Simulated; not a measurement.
# Sn2Hf2Pd2, LDA with spin-orbit coupling: a self-consistent calculation at fixed positions

Program: an electronic-structure code (development build), plane waves with its own PAW datasets. The cell matches entry 1527754 of the Crystallography Open Database, at 0.973 times its volume per atom.

## Input

Lengths are in Å, energies in eV and positions fractional. Keys for the starting density, mixing and convergence are left out.

```yaml
crystal:
  lattice:
    - [0.0, 6.242616, 6.242616]
    - [3.121308, 0.0, 3.121308]
    - [3.121308, 3.121308, 0.0]
  atoms:
    - { symbol: Sn, position: [0.25, 0.5, 0.5] }
    - { symbol: Sn, position: [0.75, 0.5, 0.5] }
    - { symbol: Hf, position: [0.0, 0.0, 0.0] }
    - { symbol: Hf, position: [0.5, 0.0, 0.0] }
    - { symbol: Pd, position: [0.125, 0.25, 0.25], spin: 1, spin_axis: [0.70711, 0.70711, 0.0] }
    - { symbol: Pd, position: [0.625, 0.25, 0.25], spin: 1, spin_axis: [0.70711, 0.70711, 0.0] }
kpoints:
  mp_grid: { grid: [3, 5, 5], shift: [0.5, 0.0, 0.0] }
magnetization:
  noncollinear: true
  spin_orbit: true
scf:
  occupations: { method: fermi_dirac }
hamiltonian:
  pseudopotentials: { kind: paw_fr }
  xc: lda
basis:
  ecutwfc: 420
```

## Result

- Free energy: -56450.3370 eV per cell, -9408.3895 eV per atom (its zero depends on the PAW datasets)
- Energy extrapolated to zero smearing: -56450.3329 eV per cell
- Valence electrons: 116
- k-points at the start of the run: 75
- Spin: spinor wavefunctions, with every site's spin moment under 0.01 μB

Electrons near each atom are the smooth valence density's integral over a sphere (radii in Å: Sn 1.40, Hf 1.40, Pd 1.40). The spheres may overlap, only waves up to 11 Å⁻¹ are summed, and the values aren't ionic charges.

| Atom | Electrons |
|---|---|
| Sn 1 | 12.54 |
| Sn 2 | 12.54 |
| Hf 3 | 24.02 |
| Hf 4 | 24.02 |
| Pd 5 | 17.71 |
| Pd 6 | 17.71 |

Long-wave Fourier components of the smooth valence density, as its integral over the cell times exp(-iG·r), in electrons:

| h k l | d, Å | Re | Im |
|---|---|---|---|
| 0 0 1 | 3.604 | 19.7 | -26.4 |
| 0 1 0 | 3.604 | 19.7 | -26.4 |
| 2 0 0 | 3.604 | 19.7 | -26.4 |
| 2 1 1 | 3.604 | 19.7 | 26.4 |
| 0 1 1 | 3.121 | 28.5 | 0.00 |
| 2 0 1 | 3.121 | 28.5 | 0.00 |
| 2 1 0 | 3.121 | 28.5 | 0.00 |
| 2 2 1 | 2.207 | 55.6 | 0.00 |
| 4 1 1 | 2.207 | 55.6 | 0.00 |
| 0 1 -1 | 2.207 | 55.6 | 0.00 |
| 2 0 -1 | 2.207 | 55.6 | 0.00 |
| 2 1 2 | 2.207 | 55.6 | 0.00 |
| 2 -1 0 | 2.207 | 55.6 | 0.00 |
| 0 1 2 | 1.882 | 13.0 | 13.1 |

This state isn't known to be the ground state.
